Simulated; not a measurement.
# CaAl2I2, PBE: a self-consistent calculation at fixed positions

Program: an electronic-structure code (development build), plane waves with its own PAW datasets. The cell is a known structure type with other elements put in, then strained and with its atoms displaced. It was generated, and needn't be a real material.

## Input

Lengths are in Å, energies in eV and positions fractional. Keys for the starting density, mixing and convergence are left out.

```yaml
crystal:
  lattice:
    - [4.775512, 0.006984, 0.010556]
    - [-2.381708, 4.104811, -0.001362]
    - [0.018142, 0.007772, 8.197392]
  atoms:
    - { symbol: Ca, position: [0.961731, 0.995646, 0.00906] }
    - { symbol: Al, position: [0.331419, 0.638792, 0.620608] }
    - { symbol: Al, position: [0.678535, 0.345606, 0.378084] }
    - { symbol: I, position: [0.359183, 0.670091, 0.269695] }
    - { symbol: I, position: [0.673965, 0.330459, 0.753016] }
kpoints:
  mp_grid: { grid: [4, 5, 3], shift: [0.5, 0.5, 0.0] }
magnetization:
  spin_polarized: false
scf:
  occupations: { method: gaussian, width: 0.0115 }
  lower_state_search: "off"
hamiltonian:
  pseudopotentials: { kind: paw }
  xc: pbe
basis:
  ecutwfc: 420
```

## Result

- Free energy: -17916.1491 eV per cell, -3583.2298 eV per atom (its zero depends on the PAW datasets)
- Energy extrapolated to zero smearing: -17916.1490 eV per cell
- Valence electrons: 50
- k-points at the start of the run: 30
- Spin: not polarised

Electrons near each atom are the smooth valence density's integral over a sphere (radii in Å: Ca 1.40, Al 1.40, I 1.40). The spheres may overlap, only waves up to 11 Å⁻¹ are summed, and the values aren't ionic charges.

| Atom | Electrons |
|---|---|
| Ca 1 | 8.32 |
| Al 2 | 1.83 |
| Al 3 | 1.85 |
| I 4 | 15.12 |
| I 5 | 15.10 |

Long-wave Fourier components of the smooth valence density, as its integral over the cell times exp(-iG·r), in electrons:

| h k l | d, Å | Re | Im |
|---|---|---|---|
| 0 0 1 | 8.197 | 3.77 | -0.40 |
| 1 0 0 | 4.134 | -8.19 | 3.18 |
| 1 -1 0 | 4.123 | -5.98 | 2.72 |
| 0 1 0 | 4.108 | -6.72 | 0.10 |
| 0 0 2 | 4.099 | -17.7 | 2.74 |
| 1 0 1 | 3.698 | -10.6 | 4.48 |
| 1 -1 1 | 3.688 | 26.7 | -2.62 |
| 1 0 -1 | 3.684 | 25.8 | 1.28 |
| 1 -1 -1 | 3.679 | -12.3 | 2.22 |
| 0 1 1 | 3.676 | 27.2 | -1.74 |
| 0 1 -1 | 3.670 | -11.7 | -0.77 |
| 1 0 2 | 2.918 | 16.8 | -2.33 |
| 1 -1 2 | 2.911 | 13.2 | -1.31 |
| 0 1 2 | 2.904 | 13.6 | -1.55 |

This state isn't known to be the ground state.
